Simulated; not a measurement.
# Er2H4Hf2Cu, r2SCAN: a self-consistent calculation at fixed positions

Program: an electronic-structure code (development build), plane waves with its own PAW datasets. The cell is a stack of two films. It was generated, and needn't be a real material.

## Input

Lengths are in Å, energies in eV and positions fractional. Keys for the starting density, mixing and convergence are left out.

```yaml
crystal:
  lattice:
    - [3.388808, 0.023733, 0.008102]
    - [-1.653189, 5.8132, 0.036738]
    - [0.016365, 0.047441, 6.919562]
  atoms:
    - { symbol: Er, position: [0.994416, 0.969993, 0.237245] }
    - { symbol: Er, position: [0.638975, 0.465921, 0.458649] }
    - { symbol: H, position: [0.406773, 0.871884, 0.04516] }
    - { symbol: H, position: [0.102762, 0.346146, 0.250989] }
    - { symbol: H, position: [0.728611, 0.598145, 0.171862] }
    - { symbol: H, position: [0.519612, 0.100727, 0.37055] }
    - { symbol: Hf, position: [0.034151, 0.550035, 0.739384] }
    - { symbol: Hf, position: [0.776353, 0.965073, 0.581357] }
    - { symbol: Cu, position: [0.448218, 0.190316, 0.834525] }
kpoints:
  mp_grid: { grid: [6, 3, 3], shift: [0.0, 0.5, 0.5] }
magnetization:
  spin_polarized: false
scf:
  occupations: { method: fermi_dirac }
  lower_state_search: standard
hamiltonian:
  pseudopotentials: { kind: paw }
  xc: r2scan
basis:
  ecutwfc: 500
```

## Result

- Free energy: -62350.9215 eV per cell, -6927.8802 eV per atom (its zero depends on the PAW datasets)
- Energy extrapolated to zero smearing: -62350.6074 eV per cell
- Valence electrons: 119
- k-points at the start of the run: 28
- Spin: not polarised

Electrons near each atom are the smooth valence density's integral over a sphere (radii in Å: Er 1.40, H 0.66, Hf 1.40, Cu 1.40). The spheres may overlap, only waves up to 11 Å⁻¹ are summed, and the values aren't ionic charges.

| Atom | Electrons |
|---|---|
| Er 1 | 20.26 |
| Er 2 | 20.42 |
| H 3 | 0.62 |
| H 4 | 0.63 |
| H 5 | 0.63 |
| H 6 | 0.75 |
| Hf 7 | 24.15 |
| Hf 8 | 24.12 |
| Cu 9 | 18.46 |

Long-wave Fourier components of the smooth valence density, as its integral over the cell times exp(-iG·r), in electrons:

| h k l | d, Å | Re | Im |
|---|---|---|---|
| 0 0 1 | 6.919 | -30.3 | 23.0 |
| 0 1 0 | 5.824 | 7.07 | -4.77 |
| 0 1 1 | 4.486 | 10.9 | -24.5 |
| 0 1 -1 | 4.426 | -2.18 | 9.85 |
| 0 0 2 | 3.459 | -19.0 | -0.50 |
| 1 0 0 | 3.266 | 11.1 | 21.7 |
| 1 -1 0 | 3.241 | 9.30 | -15.8 |
| 0 1 2 | 2.993 | 16.3 | -16.9 |
| 1 0 1 | 2.963 | 2.06 | -33.2 |
| 0 1 -2 | 2.957 | -21.4 | 14.5 |
| 1 0 -1 | 2.944 | -3.51 | -22.0 |
| 1 -1 1 | 2.936 | -9.05 | -38.8 |
| 1 -1 -1 | 2.935 | -11.2 | 21.3 |
| 0 2 0 | 2.912 | 44.9 | -1.33 |

This state isn't known to be the ground state.
